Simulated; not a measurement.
# I2Sb2S4Cr2, a composed functional: a self-consistent calculation at fixed positions

Program: an electronic-structure code (development build), plane waves with its own PAW datasets. The cell is a known structure type with other elements put in, at an estimated volume. It was generated, and needn't be a real material.

## Input

Lengths are in Å, energies in eV and positions fractional. Keys for the starting density, mixing and convergence are left out.

```yaml
crystal:
  lattice:
    - [0.0, 3.93030331, 0.0]
    - [6.48525801, -1.96515115, 0.0]
    - [0.21811007, 0.0, -9.83819354]
  atoms:
    - { symbol: I, position: [0.36336, 0.72672, 0.9229] }
    - { symbol: I, position: [0.63664, 0.27328, 0.0771] }
    - { symbol: Sb, position: [0.29385, 0.5877, 0.31524] }
    - { symbol: Sb, position: [0.70615, 0.4123, 0.68476] }
    - { symbol: S, position: [0.07442, 0.14884, 0.74199] }
    - { symbol: S, position: [0.92558, 0.85116, 0.25801] }
    - { symbol: S, position: [0.3611, 0.7222, 0.55477] }
    - { symbol: S, position: [0.6389, 0.2778, 0.44523] }
    - { symbol: Cr, position: [0.0, 0.0, 0.5] }
    - { symbol: Cr, position: [0.0, 0.0, 0.0] }
kpoints:
  mp_grid: { grid: [5, 3, 2], shift: [0.5, 0.5, 0.0] }
magnetization:
  spin_polarized: false
scf:
  occupations: { method: fermi_dirac }
  lower_state_search: "off"
hamiltonian:
  pseudopotentials: { kind: paw }
  xc: { exchange: pbe, correlation: pbe }
basis:
  ecutwfc: 420
```

## Result

- Free energy: -38358.0485 eV per cell, -3835.8049 eV per atom (its zero depends on the PAW datasets)
- Energy extrapolated to zero smearing: -38357.7500 eV per cell
- Valence electrons: 116
- k-points at the start of the run: 16
- Spin: not polarised

Electrons near each atom are the smooth valence density's integral over a sphere (radii in Å: I 1.40, Sb 1.40, S 1.32, Cr 1.40). The spheres may overlap, only waves up to 11 Å⁻¹ are summed, and the values aren't ionic charges.

| Atom | Electrons |
|---|---|
| I 1 | 15.10 |
| I 2 | 15.10 |
| Sb 3 | 12.88 |
| Sb 4 | 12.88 |
| S 5 | 5.24 |
| S 6 | 5.24 |
| S 7 | 5.23 |
| S 8 | 5.23 |
| Cr 9 | 12.86 |
| Cr 10 | 13.00 |

Long-wave Fourier components of the smooth valence density, as its integral over the cell times exp(-iG·r), in electrons:

| h k l | d, Å | Re | Im |
|---|---|---|---|
| 0 0 1 | 9.838 | 6.23 | 0.00 |
| 0 1 0 | 6.484 | 3.03 | 0.00 |
| 0 1 1 | 5.470 | 8.98 | 0.00 |
| 0 1 -1 | 5.359 | 2.88 | 0.00 |
| 0 0 2 | 4.919 | 21.0 | 0.00 |
| 0 1 2 | 3.961 | 2.46 | 0.00 |
| 0 1 -2 | 3.878 | 50.2 | 0.00 |
| 1 -1 0 | 3.761 | 1.78 | 0.00 |
| 1 0 0 | 3.761 | 1.78 | 0.00 |
| 1 0 1 | 3.521 | -12.1 | 0.00 |
| 1 -1 -1 | 3.521 | -12.1 | 0.00 |
| 1 0 -1 | 3.506 | -2.69 | 0.00 |
| 1 -1 1 | 3.506 | -2.69 | 0.00 |
| 0 0 3 | 3.279 | 18.1 | 0.00 |

This state isn't known to be the ground state.
